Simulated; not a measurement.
# CsO8AuS2, PBEsol: a self-consistent calculation at fixed positions

Program: an electronic-structure code (development build), plane waves with its own PAW datasets. The cell is a known structure type with other elements put in, then strained and with its atoms displaced. It was generated, and needn't be a real material.

## Input

Lengths are in Å, energies in eV and positions fractional. Keys for the starting density, mixing and convergence are left out.

```yaml
crystal:
  lattice:
    - [0.021873, 5.096169, 0.082321]
    - [5.310849, -2.525514, -0.04775]
    - [3.257272, -0.090471, -6.674786]
  atoms:
    - { symbol: Cs, position: [0.504562, 0.988304, 0.517058] }
    - { symbol: O, position: [0.674537, 0.370825, 0.063817] }
    - { symbol: O, position: [0.361122, 0.705309, 0.918655] }
    - { symbol: Au, position: [0.026285, 0.042112, 0.977937] }
    - { symbol: O, position: [0.379666, 0.242125, 0.78726] }
    - { symbol: O, position: [0.112918, 0.746743, 0.179315] }
    - { symbol: O, position: [0.644728, 0.78693, 0.191197] }
    - { symbol: O, position: [0.855886, 0.21769, 0.778261] }
    - { symbol: S, position: [0.698524, 0.392242, 0.83152] }
    - { symbol: S, position: [0.272878, 0.573661, 0.156029] }
    - { symbol: O, position: [0.857087, 0.713624, 0.647575] }
    - { symbol: O, position: [0.158622, 0.283005, 0.339289] }
kpoints:
  mp_grid: { grid: [4, 4, 3], shift: [0.5, 0.5, 0.0] }
magnetization:
  spin_polarized: false
scf:
  occupations: { method: gaussian, width: 0.0504 }
  lower_state_search: "off"
hamiltonian:
  pseudopotentials: { kind: paw }
  xc: pbesol
total_charge: -2
basis:
  ecutwfc: 420
```

## Result

- Free energy: -24824.6070 eV per cell, -2068.7172 eV per atom (its zero depends on the PAW datasets)
- Energy extrapolated to zero smearing: -24824.6030 eV per cell
- Valence electrons: 90
- k-points at the start of the run: 24
- Spin: not polarised

Electrons near each atom are the smooth valence density's integral over a sphere (radii in Å: Cs 1.40, O 0.95, Au 1.40, S 1.32). The spheres may overlap, only waves up to 11 Å⁻¹ are summed, and the values aren't ionic charges.

| Atom | Electrons |
|---|---|
| Cs 1 | 6.79 |
| O 2 | 5.62 |
| O 3 | 5.76 |
| Au 4 | 18.68 |
| O 5 | 5.91 |
| O 6 | 5.84 |
| O 7 | 5.63 |
| O 8 | 5.82 |
| S 9 | 7.48 |
| S 10 | 7.77 |
| O 11 | 5.69 |
| O 12 | 5.78 |

Long-wave Fourier components of the smooth valence density, as its integral over the cell times exp(-iG·r), in electrons:

| h k l | d, Å | Re | Im |
|---|---|---|---|
| 0 0 1 | 6.668 | 25.5 | 4.18 |
| 0 1 1 | 5.086 | 14.6 | 1.84 |
| 0 1 0 | 4.779 | 8.73 | -2.90 |
| 1 0 0 | 4.536 | 8.24 | -0.77 |
| 1 -1 0 | 4.456 | 9.32 | 1.28 |
| 1 -1 -1 | 4.182 | 1.79 | 0.50 |
| 1 0 1 | 4.112 | 1.43 | -2.86 |
| 0 1 2 | 3.569 | 31.1 | 4.58 |
| 1 0 -1 | 3.471 | 15.3 | -1.47 |
| 1 -1 1 | 3.361 | 14.3 | 0.64 |
| 0 0 2 | 3.334 | 0.58 | -0.21 |
| 0 1 -1 | 3.264 | -5.44 | -4.38 |
| 1 -1 -2 | 3.029 | 13.1 | -4.03 |
| 1 0 2 | 2.953 | 13.5 | -1.02 |

This state isn't known to be the ground state.
